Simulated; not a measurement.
# F6PtCs2, r2SCAN: a self-consistent calculation at fixed positions

Program: an electronic-structure code (development build), plane waves with its own PAW datasets. The cell is a known structure type with other elements put in, at an estimated volume, with no exact symmetry. It was generated, and needn't be a real material.

## Input

Lengths are in Å, energies in eV and positions fractional. Keys for the starting density, mixing and convergence are left out.

```yaml
crystal:
  lattice:
    - [5.9870645, -0.11291031, -0.05869556]
    - [-3.09131571, 5.05027203, 0.07789108]
    - [-0.04728198, 0.04515357, 4.78024757]
  atoms:
    - { symbol: F, position: [0.134639, 0.831908, 0.21874] }
    - { symbol: F, position: [0.183222, 0.285766, 0.238436] }
    - { symbol: F, position: [0.715928, 0.856119, 0.235766] }
    - { symbol: F, position: [0.830318, 0.142536, 0.779105] }
    - { symbol: F, position: [0.307474, 0.15909, 0.738195] }
    - { symbol: F, position: [0.859542, 0.706982, 0.731413] }
    - { symbol: Pt, position: [0.003313, 0.013045, 0.003062] }
    - { symbol: Cs, position: [0.34933, 0.668274, 0.737719] }
    - { symbol: Cs, position: [0.645722, 0.311954, 0.243754] }
kpoints:
  mp_grid: { grid: [4, 4, 4], shift: [0.5, 0.5, 0.0] }
magnetization:
  spin_polarized: false
scf:
  occupations: { method: gaussian, width: 0.0239 }
  lower_state_search: "off"
hamiltonian:
  pseudopotentials: { kind: paw }
  xc: r2scan
basis:
  ecutwfc: 500
```

## Result

- Free energy: -28769.7361 eV per cell, -3196.6373 eV per atom (its zero depends on the PAW datasets)
- Energy extrapolated to zero smearing: -28769.7361 eV per cell
- Valence electrons: 78
- k-points at the start of the run: 32
- Spin: not polarised

Electrons near each atom are the smooth valence density's integral over a sphere (radii in Å: F 0.96, Pt 1.40, Cs 1.40). The spheres may overlap, only waves up to 11 Å⁻¹ are summed, and the values aren't ionic charges.

| Atom | Electrons |
|---|---|
| F 1 | 6.77 |
| F 2 | 6.85 |
| F 3 | 6.81 |
| F 4 | 6.79 |
| F 5 | 6.73 |
| F 6 | 6.71 |
| Pt 7 | 18.07 |
| Cs 8 | 6.73 |
| Cs 9 | 6.75 |

Long-wave Fourier components of the smooth valence density, as the integral over the cell of the density times exp(-iG·r), in electrons:

| h k l | d, Å | Re | Im |
|---|---|---|---|
| 1 -1 0 | 5.220 | 21.5 | -0.71 |
| 1 0 0 | 5.047 | 18.0 | -0.21 |
| 0 1 0 | 4.990 | 20.8 | -1.32 |
| 0 0 1 | 4.779 | 16.1 | -0.18 |
| 1 -1 -1 | 3.572 | 11.7 | 3.55 |
| 0 1 1 | 3.484 | 14.0 | -2.12 |
| 1 0 -1 | 3.482 | 14.7 | 0.84 |
| 1 -1 1 | 3.479 | 10.9 | 0.07 |
| 1 0 1 | 3.459 | 11.1 | -0.45 |
| 0 1 -1 | 3.420 | 12.3 | -0.91 |
| 2 -1 0 | 2.991 | 6.00 | -3.29 |
| 1 -2 0 | 2.956 | 7.04 | 3.31 |
| 1 1 0 | 2.862 | 5.65 | 3.74 |
| 2 -2 0 | 2.610 | -3.58 | 1.13 |

This state isn't known to be the ground state.
